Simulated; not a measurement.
# Sb4Pr3Pt7, r2SCAN: a self-consistent calculation at fixed positions

Program: an electronic-structure code (development build), plane waves with its own PAW datasets. The cell is a crystal's, with a point defect. It was generated, and needn't be a real material.

## Input

Lengths are in Å, energies in eV and positions fractional. Keys for the starting density, mixing and convergence are left out.

```yaml
crystal:
  lattice:
    - [-0.01226, 4.337045, -0.003355]
    - [8.33603, -2.191998, 0.068246]
    - [-1.888459, 2.17994, -8.04308]
  atoms:
    - { symbol: Sb, position: [0.329685, 0.113697, 0.437457] }
    - { symbol: Sb, position: [0.674922, 0.863813, 0.601807] }
    - { symbol: Pr, position: [0.188994, 0.652579, 0.295728] }
    - { symbol: Pr, position: [0.840741, 0.339712, 0.684487] }
    - { symbol: Pr, position: [0.466963, 0.990558, 0.014734] }
    - { symbol: Pt, position: [0.175912, 0.075475, 0.724209] }
    - { symbol: Pt, position: [0.874139, 0.937584, 0.268762] }
    - { symbol: Pt, position: [0.374567, 0.593876, 0.83424] }
    - { symbol: Pt, position: [0.629849, 0.368325, 0.180631] }
    - { symbol: Pt, position: [0.006901, 0.703075, 0.687806] }
    - { symbol: Sb, position: [0.964087, 0.293356, 0.32642] }
    - { symbol: Pt, position: [0.5277, 0.477844, 0.496591] }
    - { symbol: Pt, position: [0.211129, 0.310474, 0.950472] }
    - { symbol: Sb, position: [0.800369, 0.694322, 0.056611] }
kpoints:
  mp_grid: { grid: [5, 3, 3], shift: [0.5, 0.0, 0.0] }
magnetization:
  spin_polarized: false
scf:
  occupations: { method: fermi_dirac }
  lower_state_search: standard
hamiltonian:
  pseudopotentials: { kind: paw }
  xc: r2scan
basis:
  ecutwfc: 500
```

## Result

- Free energy: -134604.5588 eV per cell, -9614.6113 eV per atom (its zero depends on the PAW datasets)
- Valence electrons: 225
- Spin: not polarised

Electrons near each atom are the smooth valence density's integral over a sphere (radii in Å: Sb 1.40, Pr 1.40, Pt 1.40). The spheres may overlap, only waves up to 11 Å⁻¹ are summed, and the values aren't ionic charges.

| Atom | Electrons |
|---|---|
| Sb 1 | 13.40 |
| Sb 2 | 13.20 |
| Pr 3 | 10.47 |
| Pr 4 | 10.50 |
| Pr 5 | 10.35 |
| Pt 6 | 17.32 |
| Pt 7 | 17.31 |
| Pt 8 | 17.07 |
| Pt 9 | 17.23 |
| Pt 10 | 17.06 |
| Sb 11 | 13.48 |
| Pt 12 | 17.17 |
| Pt 13 | 17.11 |
| Sb 14 | 13.45 |

Long-wave Fourier components of the smooth valence density, as its integral over the cell times exp(-iG·r), in electrons:

| h k l | d, Å | Re | Im |
|---|---|---|---|
| 0 1 0 | 8.095 | -12.9 | -4.70 |
| 0 0 1 | 8.026 | -9.91 | 3.91 |
| 0 1 -1 | 6.519 | 6.79 | 3.65 |
| 0 1 1 | 5.127 | -21.6 | -1.31 |
| 1 -1 1 | 4.122 | -4.16 | 12.2 |
| 1 0 0 | 4.109 | 3.66 | -2.98 |
| 0 2 0 | 4.048 | -2.49 | 4.34 |
| 0 2 -1 | 4.014 | -38.2 | 1.82 |
| 0 0 2 | 4.013 | -17.8 | -4.76 |
| 1 -1 0 | 3.998 | 30.9 | -9.02 |
| 1 0 1 | 3.991 | 23.9 | -6.27 |
| 0 1 -2 | 3.989 | -24.9 | -0.85 |
| 1 -2 1 | 3.421 | -13.5 | -8.47 |
| 1 -1 2 | 3.406 | -15.5 | 1.36 |

This state isn't known to be the ground state.
